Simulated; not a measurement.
# Si2Mo6, LDA: a self-consistent calculation at fixed positions

Program: an electronic-structure code (development build), plane waves with its own PAW datasets. The cell is a known structure type with other elements put in, at an estimated volume. It was generated, and needn't be a real material.

## Input

Lengths are in Å, energies in eV and positions fractional. Keys for the starting density, mixing and convergence are left out.

```yaml
crystal:
  lattice:
    - [4.923582, 0.0, 0.0]
    - [0.0, 4.923582, 0.0]
    - [0.0, 0.0, 4.923582]
  atoms:
    - { symbol: Si, position: [0.0, 0.0, 0.0] }
    - { symbol: Si, position: [0.5, 0.5, 0.5] }
    - { symbol: Mo, position: [0.25, 0.0, 0.5] }
    - { symbol: Mo, position: [0.5, 0.75, 0.0] }
    - { symbol: Mo, position: [0.75, 0.0, 0.5] }
    - { symbol: Mo, position: [0.5, 0.25, 0.0] }
    - { symbol: Mo, position: [0.0, 0.5, 0.75] }
    - { symbol: Mo, position: [0.0, 0.5, 0.25] }
kpoints:
  mp_grid: { grid: [4, 4, 4], shift: [0.5, 0.5, 0.5] }
magnetization:
  spin_polarized: false
scf:
  occupations: { method: fermi_dirac, width: 0.043 }
  lower_state_search: "off"
hamiltonian:
  pseudopotentials: { kind: paw }
  xc: lda
basis:
  ecutwfc: 420
```

## Result

- Free energy: -30277.2452 eV per cell, -3784.6557 eV per atom (its zero depends on the PAW datasets)
- Energy extrapolated to zero smearing: -30277.2377 eV per cell
- Valence electrons: 92
- k-points at the start of the run: 4
- Spin: not polarised

Electrons near each atom are the smooth valence density's integral over a sphere (radii in Å: Si 1.40, Mo 1.40). The spheres may overlap, only waves up to 11 Å⁻¹ are summed, and the values aren't ionic charges.

| Atom | Electrons |
|---|---|
| Si 1 | 3.69 |
| Si 2 | 3.69 |
| Mo 3 | 12.96 |
| Mo 4 | 12.96 |
| Mo 5 | 12.96 |
| Mo 6 | 12.96 |
| Mo 7 | 12.96 |
| Mo 8 | 12.96 |

Long-wave Fourier components of the smooth valence density, as its integral over the cell times exp(-iG·r), in electrons:

| h k l | d, Å | Re | Im |
|---|---|---|---|
| 0 1 1 | 3.482 | -14.7 | 0.00 |
| 0 1 -1 | 3.482 | -14.7 | 0.00 |
| 1 0 1 | 3.482 | -14.7 | 0.00 |
| 1 0 -1 | 3.482 | -14.7 | 0.00 |
| 1 1 0 | 3.482 | -14.7 | 0.00 |
| 1 -1 0 | 3.482 | -14.7 | 0.00 |
| 0 0 2 | 2.462 | 13.2 | 0.00 |
| 0 2 0 | 2.462 | 13.2 | 0.00 |
| 2 0 0 | 2.462 | 13.2 | 0.00 |
| 0 1 2 | 2.202 | 20.4 | 0.00 |
| 0 1 -2 | 2.202 | 20.4 | 0.00 |
| 0 2 1 | 2.202 | -20.4 | 0.00 |
| 0 2 -1 | 2.202 | -20.4 | 0.00 |
| 1 0 2 | 2.202 | -20.4 | 0.00 |

This state isn't known to be the ground state.
